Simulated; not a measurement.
# GeNi3N, a composed functional: a self-consistent calculation at fixed positions

Program: an electronic-structure code (development build), plane waves with its own PAW datasets. The cell is a known structure type with other elements put in, then strained and with its atoms displaced. It was generated, and needn't be a real material.

## Input

Lengths are in Å, energies in eV and positions fractional. Keys for the starting density, mixing and convergence are left out.

```yaml
crystal:
  lattice:
    - [3.841139, -0.018232, 0.064539]
    - [-0.018232, 3.803297, -0.059065]
    - [0.064539, -0.059065, 3.767393]
  atoms:
    - { symbol: Ge, position: [0.00148, 0.003788, 0.993726] }
    - { symbol: Ni, position: [0.985952, 0.517957, 0.510539] }
    - { symbol: Ni, position: [0.502396, 0.993679, 0.497481] }
    - { symbol: Ni, position: [0.500694, 0.510002, 0.012273] }
    - { symbol: "N", position: [0.505756, 0.511502, 0.496558] }
kpoints:
  mp_grid: { grid: [5, 5, 5], shift: [0.5, 0.5, 0.0] }
magnetization:
  spin_polarized: false
scf:
  occupations: { method: fermi_dirac, width: 0.0808 }
  lower_state_search: "off"
hamiltonian:
  pseudopotentials: { kind: paw }
  xc: { exchange: rpw86, correlation: vwn5 }
basis:
  ecutwfc: 420
```

## Result

- Free energy: -22449.6192 eV per cell, -4489.9238 eV per atom (its zero depends on the PAW datasets)
- Energy extrapolated to zero smearing: -22449.5728 eV per cell
- Valence electrons: 73
- k-points at the start of the run: 63
- Spin: not polarised

Electrons near each atom are the smooth valence density's integral over a sphere (radii in Å: Ge 1.40, Ni 1.38, N 1.02). The spheres may overlap, only waves up to 11 Å⁻¹ are summed, and the values aren't ionic charges.

| Atom | Electrons |
|---|---|
| Ge 1 | 13.07 |
| Ni 2 | 18.23 |
| Ni 3 | 18.28 |
| Ni 4 | 18.33 |
| N 5 | 5.24 |

Long-wave Fourier components of the smooth valence density, as its integral over the cell times exp(-iG·r), in electrons:

| h k l | d, Å | Re | Im |
|---|---|---|---|
| 1 0 0 | 3.839 | -8.07 | 1.66 |
| 0 1 0 | 3.802 | -7.87 | 3.26 |
| 0 0 1 | 3.764 | -7.99 | -0.06 |
| 1 0 1 | 2.734 | -0.73 | 1.02 |
| 0 1 -1 | 2.717 | -0.82 | -1.98 |
| 1 -1 0 | 2.713 | -0.53 | -0.89 |
| 1 1 0 | 2.690 | -0.85 | -1.51 |
| 1 0 -1 | 2.644 | -0.67 | -3.93 |
| 0 1 1 | 2.635 | -0.91 | -1.22 |
| 1 -1 1 | 2.251 | 39.9 | 1.17 |
| 1 1 1 | 2.190 | 39.2 | -1.94 |
| 1 1 -1 | 2.187 | 39.3 | 0.44 |
| 1 -1 -1 | 2.155 | 38.3 | 3.47 |
| 2 0 0 | 1.920 | 39.4 | 1.14 |

This state isn't known to be the ground state.
